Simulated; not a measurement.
# Mg2B2O6, r2SCAN: a self-consistent calculation at fixed positions

Program: an electronic-structure code (development build), plane waves with its own PAW datasets. The cell is a known structure type with other elements put in, at an estimated volume. It was generated, and needn't be a real material.

## Input

Lengths are in Å, energies in eV and positions fractional. Keys for the starting density, mixing and convergence are left out.

```yaml
crystal:
  lattice:
    - [2.267386, 3.927227, 0.0]
    - [-2.267386, 3.927227, 0.0]
    - [-2.267386, 1.309073, 4.20735]
  atoms:
    - { symbol: Mg, position: [0.359, 0.282, 0.077] }
    - { symbol: Mg, position: [0.641, 0.718, 0.923] }
    - { symbol: B, position: [0.15363, 0.69274, 0.46089] }
    - { symbol: B, position: [0.84637, 0.30726, 0.53911] }
    - { symbol: O, position: [0.5606, 0.2231, 0.7308] }
    - { symbol: O, position: [0.2163, 0.8298, 0.7308] }
    - { symbol: O, position: [0.9539, 0.4855, 0.7308] }
    - { symbol: O, position: [0.4394, 0.7769, 0.2692] }
    - { symbol: O, position: [0.7837, 0.1702, 0.2692] }
    - { symbol: O, position: [0.0461, 0.5145, 0.2692] }
kpoints:
  mp_grid: { grid: [5, 5, 4], shift: [0.0, 0.0, 0.5] }
magnetization:
  spin_polarized: false
scf:
  occupations: { method: fermi_dirac }
  lower_state_search: "off"
hamiltonian:
  pseudopotentials: { kind: paw }
  xc: r2scan
basis:
  ecutwfc: 500
```

## Result

- Free energy: -7576.5132 eV per cell, -757.6513 eV per atom (its zero depends on the PAW datasets)
- Energy extrapolated to zero smearing: -7576.3795 eV per cell
- Valence electrons: 62
- k-points at the start of the run: 50
- Spin: not polarised

Electrons near each atom are the smooth valence density's integral over a sphere (radii in Å: Mg 1.40, B 1.15, O 0.95). The spheres may overlap, only waves up to 11 Å⁻¹ are summed, and the values aren't ionic charges.

| Atom | Electrons |
|---|---|
| Mg 1 | 10.93 |
| Mg 2 | 10.93 |
| B 3 | 3.21 |
| B 4 | 3.21 |
| O 5 | 5.79 |
| O 6 | 5.79 |
| O 7 | 5.79 |
| O 8 | 5.79 |
| O 9 | 5.79 |
| O 10 | 5.79 |

Long-wave Fourier components of the smooth valence density, as its integral over the cell times exp(-iG·r), in electrons:

| h k l | d, Å | Re | Im |
|---|---|---|---|
| 0 0 1 | 4.207 | 7.30 | 0.00 |
| 1 0 0 | 3.750 | -5.75 | 0.00 |
| 0 1 1 | 3.750 | -5.75 | 0.00 |
| 1 1 0 | 3.750 | -5.75 | 0.00 |
| 1 0 -1 | 3.334 | -7.15 | 0.00 |
| 1 1 1 | 3.334 | -7.15 | 0.00 |
| 0 1 0 | 3.334 | -7.15 | 0.00 |
| 1 0 1 | 2.460 | -10.8 | 0.00 |
| 0 1 2 | 2.460 | -10.8 | 0.00 |
| 1 1 -1 | 2.460 | -10.8 | 0.00 |
| 2 1 0 | 2.267 | 3.49 | 0.00 |
| 1 -1 -1 | 2.267 | 3.49 | 0.00 |
| 1 2 1 | 2.267 | 3.49 | 0.00 |
| 1 0 -2 | 2.123 | 2.43 | 0.00 |

This state isn't known to be the ground state.
